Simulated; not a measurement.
# Co4O8SrBa, PBE +U: a self-consistent calculation at fixed positions

Program: an electronic-structure code (development build), plane waves with its own PAW datasets. The cell is a known structure type with other elements put in, at an estimated volume. It was generated, and needn't be a real material.

## Input

Lengths are in Å, energies in eV and positions fractional. Keys for the starting density, mixing and convergence are left out.

```yaml
crystal:
  lattice:
    - [2.7187245, 4.70896556, 0.0]
    - [-2.7187245, 4.70896556, 0.0]
    - [0.0, 0.0, 8.06931141]
  atoms:
    - { symbol: Co, position: [0.3333, 0.3334, 0.2293], spin: 3.0 }
    - { symbol: Co, position: [0.3333, 0.3334, 0.7707], spin: -3.0 }
    - { symbol: Co, position: [0.6667, 0.6666, 0.7707], spin: 3.0 }
    - { symbol: Co, position: [0.6667, 0.6666, 0.2293], spin: -3.0 }
    - { symbol: O, position: [0.347, 0.653, 0.296] }
    - { symbol: O, position: [0.0, 0.347, 0.296] }
    - { symbol: O, position: [0.653, 0.0, 0.296] }
    - { symbol: O, position: [0.0, 0.653, 0.704] }
    - { symbol: O, position: [0.653, 0.347, 0.704] }
    - { symbol: O, position: [0.347, 0.0, 0.704] }
    - { symbol: O, position: [0.3333, 0.3334, 0.0] }
    - { symbol: O, position: [0.6667, 0.6666, 0.0] }
    - { symbol: Sr, position: [0.0, 0.0, 0.5] }
    - { symbol: Ba, position: [0.0, 0.0, 0.0] }
kpoints:
  mp_grid: { grid: [4, 4, 3], shift: [0.0, 0.0, 0.5] }
magnetization:
  spin_polarized: true
scf:
  occupations: { method: fermi_dirac }
hamiltonian:
  pseudopotentials: { kind: paw }
  xc: pbe
  hubbard:
    projectors: all-electron-ortho-atomic
    sites: [{ species: Co, l: d, u_eff: 3.06 }]
basis:
  ecutwfc: 420
```

## Result

- Free energy: -34532.7275 eV per cell, -2466.6234 eV per atom (its zero depends on the PAW datasets)
- Energy extrapolated to zero smearing: -34532.7220 eV per cell
- Valence electrons: 136
- k-points at the start of the run: 26
- Spin: collinear
- Total spin moment of the cell: about 0.0 μB

Electrons near each atom are the smooth valence density's integral over a sphere (radii in Å: Co 1.39, O 0.95, Sr 1.40, Ba 1.40). The spheres may overlap, only waves up to 11 Å⁻¹ are summed, and the values aren't ionic charges. The spin moments are the program's own, from other spheres that don't overlap.

| Atom | Electrons | Spin moment, μB |
|---|---|---|
| Co 1 | 17.41 | 2.57 |
| Co 2 | 17.41 | -2.57 |
| Co 3 | 17.41 | 2.57 |
| Co 4 | 17.41 | -2.57 |
| O 5 | 5.68 | 0.01 |
| O 6 | 5.68 | -0.01 |
| O 7 | 5.68 | 0.00 |
| O 8 | 5.68 | -0.01 |
| O 9 | 5.68 | 0.01 |
| O 10 | 5.68 | 0.00 |
| O 11 | 5.65 | 0.00 |
| O 12 | 5.65 | 0.00 |
| Sr 13 | 8.07 | 0.00 |
| Ba 14 | 7.32 | 0.00 |

Long-wave Fourier components of the smooth valence density, as its integral over the cell times exp(-iG·r), in electrons:

| h k l | d, Å | Re | Im |
|---|---|---|---|
| 0 0 1 | 8.069 | 9.64 | 0.00 |
| 0 1 0 | 4.709 | -23.2 | 0.00 |
| 1 0 0 | 4.709 | -23.1 | 0.00 |
| 1 1 0 | 4.709 | -23.1 | 0.00 |
| 0 1 1 | 4.067 | -9.38 | 0.00 |
| 0 1 -1 | 4.067 | -9.38 | 0.00 |
| 1 0 1 | 4.067 | -9.40 | 0.00 |
| 1 0 -1 | 4.067 | -9.45 | 0.00 |
| 1 1 1 | 4.067 | -9.40 | 0.00 |
| 1 1 -1 | 4.067 | -9.45 | 0.00 |
| 0 0 2 | 4.035 | -58.0 | 0.00 |
| 0 1 2 | 3.064 | 29.0 | 0.00 |
| 0 1 -2 | 3.064 | 29.0 | 0.00 |
| 1 0 2 | 3.064 | 28.9 | 0.00 |

This state isn't known to be the ground state.
